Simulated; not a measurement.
# KBr, a composed functional: a self-consistent calculation at fixed positions

Program: an electronic-structure code (development build), plane waves with its own PAW datasets. The cell is a known structure type with other elements put in, then strained and with its atoms displaced. It was generated, and needn't be a real material.

## Input

Lengths are in Å, energies in eV and positions fractional. Keys for the starting density, mixing and convergence are left out.

```yaml
crystal:
  lattice:
    - [3.990529, 0.012729, 0.005418]
    - [0.012729, 3.98166, -0.01288]
    - [0.005418, -0.01288, 3.992017]
  atoms:
    - { symbol: K, position: [0.02822, 0.01697, 0.990295] }
    - { symbol: Br, position: [0.509819, 0.485825, 0.498272] }
kpoints:
  mp_grid: { grid: [5, 5, 5], shift: [0.0, 0.0, 0.0] }
magnetization:
  spin_polarized: false
scf:
  occupations: { method: fermi_dirac }
  lower_state_search: "off"
hamiltonian:
  pseudopotentials: { kind: paw }
  xc: { exchange: r2scan, correlation: pbe }
basis:
  ecutwfc: 500
```

## Result

- Free energy: -4338.9572 eV per cell, -2169.4786 eV per atom (its zero depends on the PAW datasets)
- Energy extrapolated to zero smearing: -4338.9572 eV per cell
- Valence electrons: 16
- k-points at the start of the run: 63
- Spin: not polarised

Electrons near each atom are the smooth valence density's integral over a sphere (radii in Å: K 1.40, Br 1.40). The spheres may overlap, only waves up to 11 Å⁻¹ are summed, and the values aren't ionic charges.

| Atom | Electrons |
|---|---|
| K 1 | 7.82 |
| Br 2 | 6.15 |

Long-wave Fourier components of the smooth valence density, as its integral over the cell times exp(-iG·r), in electrons:

| h k l | d, Å | Re | Im |
|---|---|---|---|
| 0 0 1 | 3.992 | 1.77 | 0.33 |
| 1 0 0 | 3.990 | 1.69 | -0.83 |
| 0 1 0 | 3.982 | 1.77 | -1.06 |
| 0 1 -1 | 2.828 | 7.27 | -0.59 |
| 1 1 0 | 2.828 | 7.15 | -1.26 |
| 1 0 1 | 2.826 | 7.30 | -0.68 |
| 1 0 -1 | 2.818 | 7.17 | -1.31 |
| 0 1 1 | 2.810 | 7.26 | 0.04 |
| 1 -1 0 | 2.809 | 7.23 | -0.72 |
| 1 1 -1 | 2.310 | 2.16 | -1.30 |
| 1 -1 1 | 2.305 | 2.39 | 0.16 |
| 1 1 1 | 2.304 | 2.29 | -0.88 |
| 1 -1 -1 | 2.291 | 2.36 | -0.27 |
| 0 0 2 | 1.996 | 3.60 | 0.37 |

This state isn't known to be the ground state.
